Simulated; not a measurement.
# Li2O4, r2SCAN: a self-consistent calculation at fixed positions

Program: an electronic-structure code (development build), plane waves with its own PAW datasets. The cell matches entry 1514090 of the Crystallography Open Database, at 1.000 times its volume per atom.

## Input

Lengths are in Å, energies in eV and positions fractional. Keys for the starting density, mixing and convergence are left out.

```yaml
crystal:
  lattice:
    - [3.99128317, 0.0, 0.0]
    - [0.0, 4.87612426, 0.0]
    - [0.0, 0.0, 2.96046831]
  atoms:
    - { symbol: Li, position: [0.0, 0.0, 0.0] }
    - { symbol: Li, position: [0.5, 0.5, 0.5] }
    - { symbol: O, position: [0.133, 0.4156, 0.0] }
    - { symbol: O, position: [0.867, 0.5844, 0.0] }
    - { symbol: O, position: [0.633, 0.0844, 0.5] }
    - { symbol: O, position: [0.367, 0.9156, 0.5] }
kpoints:
  mp_grid: { grid: [5, 4, 6], shift: [0.0, 0.5, 0.5] }
magnetization:
  spin_polarized: false
scf:
  occupations: { method: fermi_dirac, width: 0.0536 }
  lower_state_search: "off"
hamiltonian:
  pseudopotentials: { kind: paw }
  xc: r2scan
basis:
  ecutwfc: 500
```

## Result

- Free energy: -2679.6344 eV per cell, -446.6057 eV per atom (its zero depends on the PAW datasets)
- Energy extrapolated to zero smearing: -2679.6128 eV per cell
- Valence electrons: 30
- k-points at the start of the run: 18
- Spin: not polarised

Electrons near each atom are the smooth valence density's integral over a sphere (radii in Å: Li 1.40, O 0.95). The spheres may overlap, only waves up to 11 Å⁻¹ are summed, and the values aren't ionic charges.

| Atom | Electrons |
|---|---|
| Li 1 | 3.21 |
| Li 2 | 3.21 |
| O 3 | 5.75 |
| O 4 | 5.75 |
| O 5 | 5.75 |
| O 6 | 5.75 |

Long-wave Fourier components of the smooth valence density, as its integral over the cell times exp(-iG·r), in electrons:

| h k l | d, Å | Re | Im |
|---|---|---|---|
| 1 1 0 | 3.088 | -6.17 | 0.00 |
| 1 -1 0 | 3.088 | -6.17 | 0.00 |
| 0 1 1 | 2.531 | -9.60 | 0.00 |
| 0 1 -1 | 2.531 | -9.60 | 0.00 |
| 0 2 0 | 2.438 | 10.3 | 0.00 |
| 1 0 1 | 2.378 | 12.8 | 0.00 |
| 1 0 -1 | 2.378 | 12.8 | 0.00 |
| 1 1 1 | 2.137 | -4.81 | 0.00 |
| 1 1 -1 | 2.137 | -4.81 | 0.00 |
| 1 -1 1 | 2.137 | 4.81 | 0.00 |
| 1 -1 -1 | 2.137 | 4.81 | 0.00 |
| 1 2 0 | 2.081 | 8.18 | 0.00 |
| 1 -2 0 | 2.081 | -8.18 | 0.00 |
| 2 0 0 | 1.996 | 1.39 | 0.00 |

This state isn't known to be the ground state.
